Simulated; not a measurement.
# Mg2Ba2Ge2, LDA: a self-consistent calculation at fixed positions

Program: an electronic-structure code (development build), plane waves with its own PAW datasets. The cell is strained, with displaced atoms. It was generated, and needn't be a real material.

## Input

Lengths are in Å, energies in eV and positions fractional. Keys for the starting density, mixing and convergence are left out.

```yaml
crystal:
  lattice:
    - [4.65263, 0.072, -0.010934]
    - [0.072, 4.708171, -0.003339]
    - [-0.018663, -0.005699, 8.125884]
  atoms:
    - { symbol: Mg, position: [0.014942, 0.0658, 0.025563] }
    - { symbol: Mg, position: [0.462026, 0.483059, 0.979379] }
    - { symbol: Ba, position: [0.543737, 0.943821, 0.661146] }
    - { symbol: Ba, position: [0.962897, 0.47979, 0.367595] }
    - { symbol: Ge, position: [0.500598, 0.054569, 0.204935] }
    - { symbol: Ge, position: [0.996939, 0.529062, 0.823655] }
kpoints:
  mp_grid: { grid: [4, 4, 3], shift: [0.0, 0.5, 0.5] }
magnetization:
  spin_polarized: false
scf:
  occupations: { method: fermi_dirac }
  lower_state_search: "off"
hamiltonian:
  pseudopotentials: { kind: paw }
  xc: lda
basis:
  ecutwfc: 420
```

## Result

- Free energy: -23796.4474 eV per cell, -3966.0746 eV per atom (its zero depends on the PAW datasets)
- Energy extrapolated to zero smearing: -23796.4245 eV per cell
- Valence electrons: 68
- k-points at the start of the run: 24
- Spin: not polarised

Electrons near each atom are the smooth valence density's integral over a sphere (radii in Å: Mg 1.40, Ba 1.40, Ge 1.40). The spheres may overlap, only waves up to 11 Å⁻¹ are summed, and the values aren't ionic charges.

| Atom | Electrons |
|---|---|
| Mg 1 | 8.99 |
| Mg 2 | 9.03 |
| Ba 3 | 7.38 |
| Ba 4 | 7.37 |
| Ge 5 | 12.92 |
| Ge 6 | 12.99 |

Long-wave Fourier components of the smooth valence density, as the integral over the cell of the density times exp(-iG·r), in electrons:

| h k l | d, Å | Re | Im |
|---|---|---|---|
| 0 0 1 | 8.126 | 18.1 | -0.26 |
| 0 1 0 | 4.707 | -1.51 | -4.79 |
| 1 0 0 | 4.651 | 0.26 | 0.54 |
| 0 1 -1 | 4.075 | 6.25 | 9.70 |
| 0 1 1 | 4.070 | -9.75 | -19.1 |
| 0 0 2 | 4.063 | -4.13 | 3.05 |
| 1 0 -1 | 4.045 | 1.64 | -14.8 |
| 1 0 1 | 4.029 | 0.96 | 6.67 |
| 1 1 0 | 3.360 | -14.5 | 2.37 |
| 1 -1 0 | 3.259 | -12.4 | -0.30 |
| 1 1 -1 | 3.110 | 10.0 | 2.15 |
| 1 1 1 | 3.101 | 10.5 | 1.06 |
| 0 1 -2 | 3.078 | -1.42 | 20.9 |
| 0 1 2 | 3.074 | -6.15 | -25.4 |

This state isn't known to be the ground state.
